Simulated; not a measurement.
# Pr4Pd12, PBE: a self-consistent calculation at fixed positions

Program: an electronic-structure code (development build), plane waves with its own PAW datasets. The cell is a known structure type with other elements put in, at an estimated volume. It was generated, and needn't be a real material.

## Input

Lengths are in Å, energies in eV and positions fractional. Keys for the starting density, mixing and convergence are left out.

```yaml
crystal:
  lattice:
    - [3.017273, 5.226066, 0.0]
    - [-3.017273, 5.226066, 0.0]
    - [0.0, 0.0, 9.930335]
  atoms:
    - { symbol: Pr, position: [0.0, 0.0, 0.0] }
    - { symbol: Pr, position: [0.0, 0.0, 0.5] }
    - { symbol: Pr, position: [0.3333, 0.3334, 0.25] }
    - { symbol: Pr, position: [0.6666, 0.6667, 0.75] }
    - { symbol: Pd, position: [0.833, 0.833, 0.25] }
    - { symbol: Pd, position: [0.167, 0.666, 0.75] }
    - { symbol: Pd, position: [0.334, 0.833, 0.25] }
    - { symbol: Pd, position: [0.167, 0.167, 0.75] }
    - { symbol: Pd, position: [0.833, 0.334, 0.25] }
    - { symbol: Pd, position: [0.666, 0.167, 0.75] }
    - { symbol: Pd, position: [0.5, 0.5, 0.0] }
    - { symbol: Pd, position: [0.5, 0.0, 0.5] }
    - { symbol: Pd, position: [0.0, 0.5, 0.0] }
    - { symbol: Pd, position: [0.5, 0.5, 0.5] }
    - { symbol: Pd, position: [0.5, 0.0, 0.0] }
    - { symbol: Pd, position: [0.0, 0.5, 0.5] }
kpoints:
  mp_grid: { grid: [4, 4, 2], shift: [0.0, 0.0, 0.0] }
magnetization:
  spin_polarized: false
scf:
  occupations: { method: cold, width: 0.0112 }
  lower_state_search: "off"
hamiltonian:
  pseudopotentials: { kind: paw }
  xc: pbe
basis:
  ecutwfc: 420
```

## Result

- Free energy: -111421.3043 eV per cell, -6963.8315 eV per atom (its zero depends on the PAW datasets)
- Energy extrapolated to zero smearing: -111421.3034 eV per cell
- Valence electrons: 268
- k-points at the start of the run: 14
- Spin: not polarised

Electrons near each atom are the smooth valence density's integral over a sphere (radii in Å: Pr 1.40, Pd 1.40). The spheres may overlap, only waves up to 11 Å⁻¹ are summed, and the values aren't ionic charges.

| Atom | Electrons |
|---|---|
| Pr 1 | 10.45 |
| Pr 2 | 10.45 |
| Pr 3 | 10.46 |
| Pr 4 | 10.46 |
| Pd 5 | 17.18 |
| Pd 6 | 17.18 |
| Pd 7 | 17.18 |
| Pd 8 | 17.18 |
| Pd 9 | 17.18 |
| Pd 10 | 17.18 |
| Pd 11 | 17.18 |
| Pd 12 | 17.18 |
| Pd 13 | 17.18 |
| Pd 14 | 17.18 |
| Pd 15 | 17.18 |
| Pd 16 | 17.18 |

Long-wave Fourier components of the smooth valence density, as the integral over the cell of the density times exp(-iG·r), in electrons:

| h k l | d, Å | Re | Im |
|---|---|---|---|
| 0 1 0 | 5.226 | -6.17 | 0.00 |
| 1 0 0 | 5.226 | -6.17 | 0.00 |
| 1 1 0 | 5.226 | -6.16 | 0.00 |
| 0 0 2 | 4.965 | -0.03 | 0.00 |
| 0 1 1 | 4.625 | 10.7 | 0.00 |
| 0 1 -1 | 4.625 | -10.7 | 0.00 |
| 1 0 1 | 4.625 | 10.7 | 0.00 |
| 1 0 -1 | 4.625 | -10.7 | 0.00 |
| 1 1 1 | 4.625 | -10.7 | 0.00 |
| 1 1 -1 | 4.625 | 10.7 | 0.00 |
| 0 1 2 | 3.600 | -18.6 | 0.00 |
| 0 1 -2 | 3.600 | -18.6 | 0.00 |
| 1 0 2 | 3.600 | -18.6 | 0.00 |
| 1 0 -2 | 3.600 | -18.6 | 0.00 |

This state isn't known to be the ground state. Spin polarisation was switched off, and a magnetic state may lie much lower.
